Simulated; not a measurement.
# Yb2Rb2S6Zn2, r2SCAN: a self-consistent calculation at fixed positions

Program: an electronic-structure code (development build), plane waves with its own PAW datasets. The cell is a known structure type with other elements put in, then strained and with its atoms displaced. It was generated, and needn't be a real material.

## Input

Lengths are in Å, energies in eV and positions fractional. Keys for the starting density, mixing and convergence are left out.

```yaml
crystal:
  lattice:
    - [3.792439, 0.008209, 0.011103]
    - [1.880359, -7.240461, 0.035323]
    - [-0.02937, 0.040761, -10.158129]
  atoms:
    - { symbol: Yb, position: [0.993869, 0.991545, 0.009532] }
    - { symbol: Yb, position: [0.047578, 0.021825, 0.499472] }
    - { symbol: Rb, position: [0.754242, 0.509794, 0.751422] }
    - { symbol: Rb, position: [0.263113, 0.489804, 0.23423] }
    - { symbol: S, position: [0.368785, 0.235025, 0.955983] }
    - { symbol: S, position: [0.621578, 0.752152, 0.465666] }
    - { symbol: S, position: [0.549716, 0.761362, 0.063366] }
    - { symbol: S, position: [0.382882, 0.231733, 0.562721] }
    - { symbol: S, position: [0.041258, 0.905611, 0.737609] }
    - { symbol: S, position: [0.908227, 0.108664, 0.253377] }
    - { symbol: Zn, position: [0.492897, 0.086636, 0.758842] }
    - { symbol: Zn, position: [0.557081, 0.923215, 0.251241] }
kpoints:
  mp_grid: { grid: [5, 3, 2], shift: [0.5, 0.5, 0.5] }
magnetization:
  spin_polarized: false
scf:
  occupations: { method: fermi_dirac, width: 0.0259 }
  lower_state_search: standard
hamiltonian:
  pseudopotentials: { kind: paw }
  xc: r2scan
basis:
  ecutwfc: 500
```

## Result

- Free energy: -46270.8432 eV per cell, -3855.9036 eV per atom (its zero depends on the PAW datasets)
- Energy extrapolated to zero smearing: -46270.8266 eV per cell
- Valence electrons: 126
- k-points at the start of the run: 15
- Spin: not polarised

Electrons near each atom are the smooth valence density's integral over a sphere (radii in Å: Yb 1.40, Rb 1.40, S 1.32, Zn 1.40). The spheres may overlap, only waves up to 11 Å⁻¹ are summed, and the values aren't ionic charges.

| Atom | Electrons |
|---|---|
| Yb 1 | 22.20 |
| Yb 2 | 22.29 |
| Rb 3 | 7.47 |
| Rb 4 | 7.49 |
| S 5 | 5.44 |
| S 6 | 5.30 |
| S 7 | 5.53 |
| S 8 | 5.57 |
| S 9 | 5.53 |
| S 10 | 5.59 |
| Zn 11 | 11.72 |
| Zn 12 | 11.62 |

Long-wave Fourier components of the smooth valence density, as its integral over the cell times exp(-iG·r), in electrons:

| h k l | d, Å | Re | Im |
|---|---|---|---|
| 0 0 1 | 10.158 | 0.72 | -1.12 |
| 0 1 0 | 7.244 | 58.0 | -2.78 |
| 0 1 -1 | 5.921 | -10.5 | 4.21 |
| 0 1 1 | 5.875 | 9.65 | 1.73 |
| 0 0 2 | 5.079 | 12.9 | -4.94 |
| 0 1 -2 | 4.175 | 25.5 | 0.21 |
| 0 1 2 | 4.143 | 28.4 | -1.39 |
| 1 0 0 | 3.673 | 12.7 | -2.27 |
| 1 1 0 | 3.665 | 14.5 | -3.25 |
| 0 2 0 | 3.622 | 43.2 | -4.60 |
| 1 0 -1 | 3.458 | 0.56 | 4.40 |
| 1 1 -1 | 3.456 | 1.89 | 10.6 |
| 1 0 1 | 3.450 | -1.65 | 3.36 |
| 1 1 1 | 3.439 | 1.66 | 7.56 |

This state isn't known to be the ground state.
